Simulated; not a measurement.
# Sc3P3Na3, r2SCAN: a self-consistent calculation at fixed positions

Program: an electronic-structure code (development build), plane waves with its own PAW datasets. The cell is a known structure type with other elements put in, then strained and with its atoms displaced. It was generated, and needn't be a real material.

## Input

Lengths are in Å, energies in eV and positions fractional. Keys for the starting density, mixing and convergence are left out.

```yaml
crystal:
  lattice:
    - [3.699287, 6.52348, -0.03032]
    - [-3.814234, 6.589845, 0.041344]
    - [-0.042204, 0.003748, 4.278932]
  atoms:
    - { symbol: Sc, position: [0.602118, 0.401558, 0.514045] }
    - { symbol: Sc, position: [0.413827, 0.003709, 0.513863] }
    - { symbol: Sc, position: [0.994453, 0.565672, 0.517401] }
    - { symbol: P, position: [0.309199, 0.344056, 0.037896] }
    - { symbol: P, position: [0.70873, 0.632587, 0.030591] }
    - { symbol: Na, position: [0.227129, 0.767265, 0.000945] }
    - { symbol: Na, position: [0.777289, 0.999, 0.017114] }
    - { symbol: Na, position: [0.990803, 0.25793, 0.998067] }
    - { symbol: P, position: [0.019765, 0.997434, 0.519305] }
kpoints:
  mp_grid: { grid: [3, 3, 4], shift: [0.5, 0.0, 0.5] }
magnetization:
  spin_polarized: false
scf:
  occupations: { method: gaussian, width: 0.0217 }
  lower_state_search: "off"
hamiltonian:
  pseudopotentials: { kind: paw }
  xc: r2scan
basis:
  ecutwfc: 500
```

## Result

- Free energy: -13169.0282 eV per cell, -1463.2254 eV per atom (its zero depends on the PAW datasets)
- Energy extrapolated to zero smearing: -13169.0271 eV per cell
- Valence electrons: 75
- k-points at the start of the run: 18
- Spin: not polarised

Electrons near each atom are the smooth valence density's integral over a sphere (radii in Å: Sc 1.40, P 1.39, Na 1.40). The spheres may overlap, only waves up to 11 Å⁻¹ are summed, and the values aren't ionic charges.

| Atom | Electrons |
|---|---|
| Sc 1 | 9.21 |
| Sc 2 | 9.20 |
| Sc 3 | 9.27 |
| P 4 | 4.30 |
| P 5 | 4.34 |
| Na 6 | 8.41 |
| Na 7 | 8.37 |
| Na 8 | 8.51 |
| P 9 | 4.39 |

Long-wave Fourier components of the smooth valence density, as its integral over the cell times exp(-iG·r), in electrons:

| h k l | d, Å | Re | Im |
|---|---|---|---|
| 0 1 0 | 6.568 | 0.90 | -2.26 |
| 1 1 0 | 6.556 | 1.60 | -1.79 |
| 1 0 0 | 6.469 | 6.24 | 1.21 |
| 0 0 1 | 4.278 | 1.74 | 0.50 |
| 1 2 0 | 3.807 | -4.66 | 2.12 |
| 1 -1 0 | 3.756 | -9.21 | -2.71 |
| 2 1 0 | 3.749 | -6.21 | 0.51 |
| 0 1 1 | 3.614 | 7.08 | 0.89 |
| 1 0 -1 | 3.595 | 9.34 | -0.50 |
| 1 1 1 | 3.585 | 9.78 | 1.50 |
| 1 1 -1 | 3.580 | 7.79 | 1.26 |
| 0 1 -1 | 3.556 | 7.02 | 1.65 |
| 1 0 1 | 3.543 | 10.5 | 0.22 |
| 0 2 0 | 3.284 | 8.00 | 3.31 |

This state isn't known to be the ground state.
